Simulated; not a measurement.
# NaHF2, a composed functional: a self-consistent calculation at fixed positions

Program: an electronic-structure code (development build), plane waves with its own PAW datasets. The cell is disordered. It was generated, and needn't be a real material.

## Input

Lengths are in Å, energies in eV and positions fractional. Keys for the starting density, mixing and convergence are left out.

```yaml
crystal:
  lattice:
    - [3.508862, 0.151912, 0.012486]
    - [0.075082, 3.887546, 0.083354]
    - [0.153821, -0.041405, 3.673556]
  atoms:
    - { symbol: Na, position: [0.097743, 0.891524, 0.690608] }
    - { symbol: H, position: [0.581329, 0.343413, 0.880769] }
    - { symbol: F, position: [0.009027, 0.418693, 0.179374] }
    - { symbol: F, position: [0.607427, 0.065364, 0.208924] }
kpoints:
  mp_grid: { grid: [5, 5, 5], shift: [0.5, 0.5, 0.0] }
magnetization:
  spin_polarized: false
scf:
  occupations: { method: fermi_dirac, width: 0.0363 }
  lower_state_search: "off"
hamiltonian:
  pseudopotentials: { kind: paw }
  xc: { exchange: { rpw86: 0.69, b88: 0.31 }, correlation: lda }
basis:
  ecutwfc: 420
```

## Result

- Free energy: -3165.3985 eV per cell, -791.3496 eV per atom (its zero depends on the PAW datasets)
- Energy extrapolated to zero smearing: -3165.3983 eV per cell
- Valence electrons: 24
- k-points at the start of the run: 63
- Spin: not polarised

Electrons near each atom are the smooth valence density's integral over a sphere (radii in Å: Na 1.40, H 0.66, F 0.96). The spheres may overlap, only waves up to 11 Å⁻¹ are summed, and the values aren't ionic charges.

| Atom | Electrons |
|---|---|
| Na 1 | 8.16 |
| H 2 | 0.37 |
| F 3 | 6.60 |
| F 4 | 6.59 |

Long-wave Fourier components of the smooth valence density, as its integral over the cell times exp(-iG·r), in electrons:

| h k l | d, Å | Re | Im |
|---|---|---|---|
| 0 1 0 | 3.881 | 5.56 | -1.32 |
| 0 0 1 | 3.673 | 2.00 | -4.36 |
| 1 0 0 | 3.502 | 6.65 | -0.49 |
| 1 1 0 | 2.684 | -0.38 | 2.91 |
| 0 1 1 | 2.679 | -10.4 | 0.69 |
| 0 1 -1 | 2.657 | 5.00 | -7.21 |
| 1 0 1 | 2.592 | 5.03 | 5.96 |
| 1 -1 0 | 2.523 | -7.19 | -2.40 |
| 1 0 -1 | 2.480 | -6.76 | -1.69 |
| 1 1 1 | 2.209 | -2.58 | 11.2 |
| 1 1 -1 | 2.128 | -5.51 | -10.6 |
| 1 -1 1 | 2.106 | 5.16 | 11.5 |
| 1 -1 -1 | 2.054 | -11.1 | -5.29 |
| 0 2 0 | 1.941 | 5.59 | 5.77 |

This state isn't known to be the ground state.
